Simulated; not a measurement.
# La2O2S2, HSE06: a self-consistent calculation at fixed positions

Program: an electronic-structure code (development build), plane waves with its own PAW datasets. The cell is a known structure type with other elements put in, then strained and with its atoms displaced. It was generated, and needn't be a real material.

## Input

Lengths are in Å, energies in eV and positions fractional. Keys for the starting density, mixing and convergence are left out.

```yaml
crystal:
  lattice:
    - [4.166634, -0.004696, 0.001898]
    - [-0.004696, 3.989665, 0.021484]
    - [0.003306, 0.037422, 6.96272]
  atoms:
    - { symbol: La, position: [0.966487, 0.482499, 0.177804] }
    - { symbol: La, position: [0.479966, 0.046513, 0.802622] }
    - { symbol: O, position: [0.999448, 0.973533, 0.997193] }
    - { symbol: O, position: [0.505118, 0.484937, 0.997424] }
    - { symbol: S, position: [0.071028, 0.502311, 0.647959] }
    - { symbol: S, position: [0.486738, 0.017679, 0.359402] }
kpoints:
  mp_grid: { grid: [3, 3, 2], shift: [0, 0, 0] }
magnetization:
  spin_polarized: false
scf:
  occupations: { method: fermi_dirac }
hamiltonian:
  pseudopotentials: { kind: paw }
  xc: hse06
basis:
  ecutwfc: 420
```

## Result

The hybrid ran on the mesh above. Its free energy and density were then corrected to a 4×5×3 mesh, by adding the change that a PBE run showed between the two meshes.

- Free energy: -15456.4824 eV per cell, -2576.0804 eV per atom (its zero depends on the PAW datasets)
- Valence electrons: 46
- k-points at the start of the run: 10
- Spin: not polarised

Electrons near each atom are the smooth valence density's integral over a sphere (radii in Å: La 1.40, O 0.95, S 1.32). The spheres may overlap, only waves up to 11 Å⁻¹ are summed, and the values aren't ionic charges.

| Atom | Electrons |
|---|---|
| La 1 | 8.22 |
| La 2 | 8.25 |
| O 3 | 5.69 |
| O 4 | 5.72 |
| S 5 | 5.17 |
| S 6 | 5.14 |

Long-wave Fourier components of the smooth valence density, as the integral over the cell of the density times exp(-iG·r), in electrons:

| h k l | d, Å | Re | Im |
|---|---|---|---|
| 0 0 1 | 6.962 | 11.9 | 0.76 |
| 1 0 0 | 4.167 | -0.51 | -1.37 |
| 0 1 0 | 3.990 | -0.22 | -2.38 |
| 1 0 1 | 3.577 | 3.42 | -2.96 |
| 1 0 -1 | 3.574 | -1.70 | 5.87 |
| 0 0 2 | 3.481 | 1.34 | -0.50 |
| 0 1 1 | 3.478 | -0.25 | 3.73 |
| 0 1 -1 | 3.446 | -1.33 | -4.02 |
| 1 -1 0 | 2.885 | -2.88 | -2.63 |
| 1 1 0 | 2.878 | -2.85 | 1.60 |
| 1 0 2 | 2.673 | 0.50 | -7.78 |
| 1 -1 -1 | 2.672 | 8.47 | -2.37 |
| 1 0 -2 | 2.670 | 0.41 | 8.85 |
| 1 1 1 | 2.668 | 6.16 | 0.12 |

This state isn't known to be the ground state.
